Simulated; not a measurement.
# Au4Be8, PBE: a self-consistent calculation at fixed positions

Program: an electronic-structure code (development build), plane waves with its own PAW datasets. The cell is disordered. It was generated, and needn't be a real material.

## Input

Lengths are in Å, energies in eV and positions fractional. Keys for the starting density, mixing and convergence are left out.

```yaml
crystal:
  lattice:
    - [5.109887, 0.04378, 0.452725]
    - [0.277597, 5.05106, -0.68094]
    - [-0.081807, -0.316326, 4.90094]
  atoms:
    - { symbol: Au, position: [0.899143, 0.225248, 0.894489] }
    - { symbol: Au, position: [0.132632, 0.383683, 0.44312] }
    - { symbol: Au, position: [0.331014, 0.005102, 0.930554] }
    - { symbol: Au, position: [0.784739, 0.630787, 0.24351] }
    - { symbol: Be, position: [0.038645, 0.961746, 0.396092] }
    - { symbol: Be, position: [0.409668, 0.701508, 0.52237] }
    - { symbol: Be, position: [0.656629, 0.053093, 0.215053] }
    - { symbol: Be, position: [0.647176, 0.675247, 0.830303] }
    - { symbol: Be, position: [0.611657, 0.34371, 0.554044] }
    - { symbol: Be, position: [0.673548, 0.965932, 0.602589] }
    - { symbol: Be, position: [0.203512, 0.534555, 0.916328] }
    - { symbol: Be, position: [0.00239, 0.783647, 0.723467] }
kpoints:
  mp_grid: { grid: [4, 4, 4], shift: [0.5, 0.0, 0.5] }
magnetization:
  spin_polarized: false
scf:
  occupations: { method: fermi_dirac }
  lower_state_search: "off"
hamiltonian:
  pseudopotentials: { kind: paw }
  xc: pbe
basis:
  ecutwfc: 420
```

## Result

- Free energy: -53333.1711 eV per cell, -4444.4309 eV per atom (its zero depends on the PAW datasets)
- Energy extrapolated to zero smearing: -53333.1231 eV per cell
- Valence electrons: 92
- k-points at the start of the run: 32
- Spin: not polarised

Electrons near each atom are the smooth valence density's integral over a sphere (radii in Å: Au 1.40, Be 1.31). The spheres may overlap, only waves up to 11 Å⁻¹ are summed, and the values aren't ionic charges.

| Atom | Electrons |
|---|---|
| Au 1 | 18.51 |
| Au 2 | 18.30 |
| Au 3 | 18.33 |
| Au 4 | 18.54 |
| Be 5 | 2.48 |
| Be 6 | 2.81 |
| Be 7 | 2.60 |
| Be 8 | 2.78 |
| Be 9 | 2.45 |
| Be 10 | 3.25 |
| Be 11 | 2.18 |
| Be 12 | 2.94 |

Long-wave Fourier components of the smooth valence density, as its integral over the cell times exp(-iG·r), in electrons:

| h k l | d, Å | Re | Im |
|---|---|---|---|
| 1 0 0 | 5.106 | 17.7 | 1.30 |
| 0 1 0 | 4.992 | -3.10 | -11.9 |
| 0 0 1 | 4.798 | 9.49 | -2.35 |
| 0 1 -1 | 3.873 | 8.57 | -20.9 |
| 1 1 0 | 3.694 | -21.2 | -24.4 |
| 1 0 1 | 3.651 | 4.53 | 2.51 |
| 1 -1 0 | 3.457 | -4.51 | 3.29 |
| 1 0 -1 | 3.361 | -13.8 | 6.69 |
| 0 1 1 | 3.155 | 31.6 | 14.6 |
| 1 -1 1 | 3.108 | -16.7 | -24.5 |
| 1 1 -1 | 3.063 | 6.52 | -33.9 |
| 1 1 1 | 2.808 | 13.2 | -0.55 |
| 1 -1 -1 | 2.576 | -1.24 | -0.57 |
| 2 0 0 | 2.553 | -11.9 | 10.7 |

This state isn't known to be the ground state.
